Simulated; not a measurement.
# La2O2S, PBE: a self-consistent calculation at fixed positions

Program: an electronic-structure code (development build), plane waves with its own PAW datasets. The cell is a known structure type with other elements put in, at an estimated volume. It was generated, and needn't be a real material.

## Input

Lengths are in Å, energies in eV and positions fractional. Keys for the starting density, mixing and convergence are left out.

```yaml
crystal:
  lattice:
    - [2.010367, 3.482054, 0.0]
    - [-2.010367, 3.482054, 0.0]
    - [0.0, 0.0, 7.037765]
  atoms:
    - { symbol: La, position: [0.3333, 0.3334, 0.29] }
    - { symbol: La, position: [0.6667, 0.6666, 0.71] }
    - { symbol: O, position: [0.3333, 0.3334, 0.62] }
    - { symbol: O, position: [0.6667, 0.6666, 0.38] }
    - { symbol: S, position: [0.0, 0.0, 0.0] }
kpoints:
  mp_grid: { grid: [5, 5, 3], shift: [0.0, 0.0, 0.5] }
magnetization:
  spin_polarized: false
scf:
  occupations: { method: fermi_dirac }
  lower_state_search: "off"
hamiltonian:
  pseudopotentials: { kind: paw }
  xc: pbe
basis:
  ecutwfc: 420
```

## Result

- Free energy: -14547.8615 eV per cell, -2909.5723 eV per atom (its zero depends on the PAW datasets)
- Energy extrapolated to zero smearing: -14547.8615 eV per cell
- Valence electrons: 40
- k-points at the start of the run: 24
- Spin: not polarised

Electrons near each atom are the smooth valence density's integral over a sphere (radii in Å: La 1.40, O 0.95, S 1.32). The spheres may overlap, only waves up to 11 Å⁻¹ are summed, and the values aren't ionic charges.

| Atom | Electrons |
|---|---|
| La 1 | 8.28 |
| La 2 | 8.28 |
| O 3 | 5.71 |
| O 4 | 5.71 |
| S 5 | 5.36 |

Long-wave Fourier components of the smooth valence density, as its integral over the cell times exp(-iG·r), in electrons:

| h k l | d, Å | Re | Im |
|---|---|---|---|
| 0 0 1 | 7.038 | -7.46 | 0.00 |
| 0 0 2 | 3.519 | -4.90 | 0.00 |
| 0 1 0 | 3.482 | -6.75 | 0.00 |
| 1 0 0 | 3.482 | -6.74 | 0.00 |
| 1 1 0 | 3.482 | -6.74 | 0.00 |
| 0 1 1 | 3.121 | 5.76 | 0.00 |
| 0 1 -1 | 3.121 | 9.15 | 0.00 |
| 1 0 1 | 3.121 | 5.76 | 0.00 |
| 1 0 -1 | 3.121 | 9.14 | 0.00 |
| 1 1 1 | 3.121 | 9.14 | 0.00 |
| 1 1 -1 | 3.121 | 5.76 | 0.00 |
| 0 1 2 | 2.475 | -0.54 | 0.00 |
| 0 1 -2 | 2.475 | 8.33 | 0.00 |
| 1 0 2 | 2.475 | -0.55 | 0.00 |

This state isn't known to be the ground state.
